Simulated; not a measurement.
# Zn, PBE: a self-consistent calculation at fixed positions

Program: an electronic-structure code (development build), plane waves with its own PAW datasets. The system is an isolated atom, molecule or cluster in a periodic box.

## Input

Lengths are in Å, energies in eV and positions fractional. Keys for the starting density, mixing and convergence are left out.

```yaml
crystal:
  lattice:
    - [9.38798, 0.0, 0.0]
    - [0.0, 6.868268, 0.0]
    - [0.0, 0.0, 8.447135]
  atoms:
    - { symbol: Zn, position: [0.089882, 0.665964, 0.231367] }
kpoints:
  mp_grid: { grid: [1, 1, 1], shift: [0.0, 0.0, 0.0] }
magnetization:
  spin_polarized: false
scf:
  occupations: { method: fermi_dirac }
  lower_state_search: "off"
hamiltonian:
  pseudopotentials: { kind: paw }
  xc: pbe
basis:
  ecutwfc: 420
```

## Result

- Free energy: -3317.9616 eV per cell, -3317.9616 eV per atom (its zero depends on the PAW datasets)
- Energy extrapolated to zero smearing: -3317.9616 eV per cell
- Valence electrons: 12
- k-points at the start of the run: 1
- Spin: not polarised

Electrons near each atom are the smooth valence density's integral over a sphere (radii in Å: Zn 1.40). The spheres may overlap, only waves up to 11 Å⁻¹ are summed, and the values aren't ionic charges.

| Atom | Electrons |
|---|---|
| Zn 1 | 10.81 |

Long-wave Fourier components of the smooth valence density, as its integral over the cell times exp(-iG·r), in electrons:

| h k l | d, Å | Re | Im |
|---|---|---|---|
| 1 0 0 | 9.388 | 9.67 | -6.13 |
| 0 0 1 | 8.447 | 1.32 | -11.3 |
| 0 1 0 | 6.868 | -5.55 | 9.51 |
| 1 0 1 | 6.279 | -4.70 | -9.79 |
| 1 0 -1 | 6.279 | 6.84 | 8.43 |
| 1 1 0 | 5.543 | 0.39 | 10.6 |
| 1 -1 0 | 5.543 | -9.39 | -4.86 |
| 0 1 1 | 5.329 | 8.37 | 6.30 |
| 0 1 -1 | 5.329 | -9.61 | -4.19 |
| 2 0 0 | 4.694 | 4.33 | -9.17 |
| 1 1 1 | 4.634 | 10.1 | 0.81 |
| 1 1 -1 | 4.634 | -9.97 | 1.55 |
| 1 -1 1 | 4.634 | -5.66 | 8.36 |
| 1 -1 -1 | 4.634 | 3.57 | -9.45 |

This state isn't known to be the ground state.
